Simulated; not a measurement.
# Co3S2In2, r2SCAN: a self-consistent calculation at fixed positions

Program: an electronic-structure code (development build), plane waves with its own PAW datasets. The cell is a known structure type with other elements put in, at an estimated volume. It was generated, and needn't be a real material.

## Input

Lengths are in Å, energies in eV and positions fractional. Keys for the starting density, mixing and convergence are left out.

```yaml
crystal:
  lattice:
    - [2.657591, 4.603078, 0.0]
    - [-2.657591, 4.603078, 0.0]
    - [0.0, -3.068715, 4.341317]
  atoms:
    - { symbol: Co, position: [0.0, 0.0, 0.5] }
    - { symbol: Co, position: [0.5, 0.0, 0.5] }
    - { symbol: Co, position: [0.0, 0.5, 0.5] }
    - { symbol: S, position: [0.283, 0.283, 0.849] }
    - { symbol: S, position: [0.717, 0.717, 0.151] }
    - { symbol: In, position: [0.5, 0.5, 0.5] }
    - { symbol: In, position: [0.0, 0.0, 0.0] }
kpoints:
  mp_grid: { grid: [4, 4, 4], shift: [0.0, 0.0, 0.0] }
magnetization:
  spin_polarized: false
scf:
  occupations: { method: fermi_dirac, width: 0.0872 }
  lower_state_search: "off"
hamiltonian:
  pseudopotentials: { kind: paw }
  xc: r2scan
basis:
  ecutwfc: 500
```

## Result

- Free energy: -28431.9773 eV per cell, -4061.7110 eV per atom (its zero depends on the PAW datasets)
- Energy extrapolated to zero smearing: -28431.9178 eV per cell
- Valence electrons: 89
- k-points at the start of the run: 13
- Spin: not polarised

Electrons near each atom are the smooth valence density's integral over a sphere (radii in Å: Co 1.39, S 1.32, In 1.40). The spheres may overlap, only waves up to 11 Å⁻¹ are summed, and the values aren't ionic charges.

| Atom | Electrons |
|---|---|
| Co 1 | 17.24 |
| Co 2 | 17.24 |
| Co 3 | 17.24 |
| S 4 | 5.68 |
| S 5 | 5.68 |
| In 6 | 11.59 |
| In 7 | 11.55 |

Long-wave Fourier components of the smooth valence density, as its integral over the cell times exp(-iG·r), in electrons:

| h k l | d, Å | Re | Im |
|---|---|---|---|
| 0 0 1 | 4.341 | -39.2 | 0.00 |
| 1 1 -1 | 4.340 | 12.9 | 0.00 |
| 0 1 0 | 4.340 | 12.9 | 0.00 |
| 1 0 0 | 4.340 | 12.9 | 0.00 |
| 0 1 -1 | 3.759 | -2.48 | 0.00 |
| 1 0 -1 | 3.759 | -2.48 | 0.00 |
| 1 1 0 | 3.759 | -2.48 | 0.00 |
| 0 1 1 | 2.658 | 4.38 | 0.00 |
| 1 0 1 | 2.658 | 4.38 | 0.00 |
| 1 1 -2 | 2.658 | 4.38 | 0.00 |
| 1 2 -1 | 2.658 | 5.70 | 0.00 |
| 1 -1 0 | 2.658 | 5.70 | 0.00 |
| 2 1 -1 | 2.658 | 5.70 | 0.00 |
| 0 1 -2 | 2.267 | 8.14 | 0.00 |

This state isn't known to be the ground state.
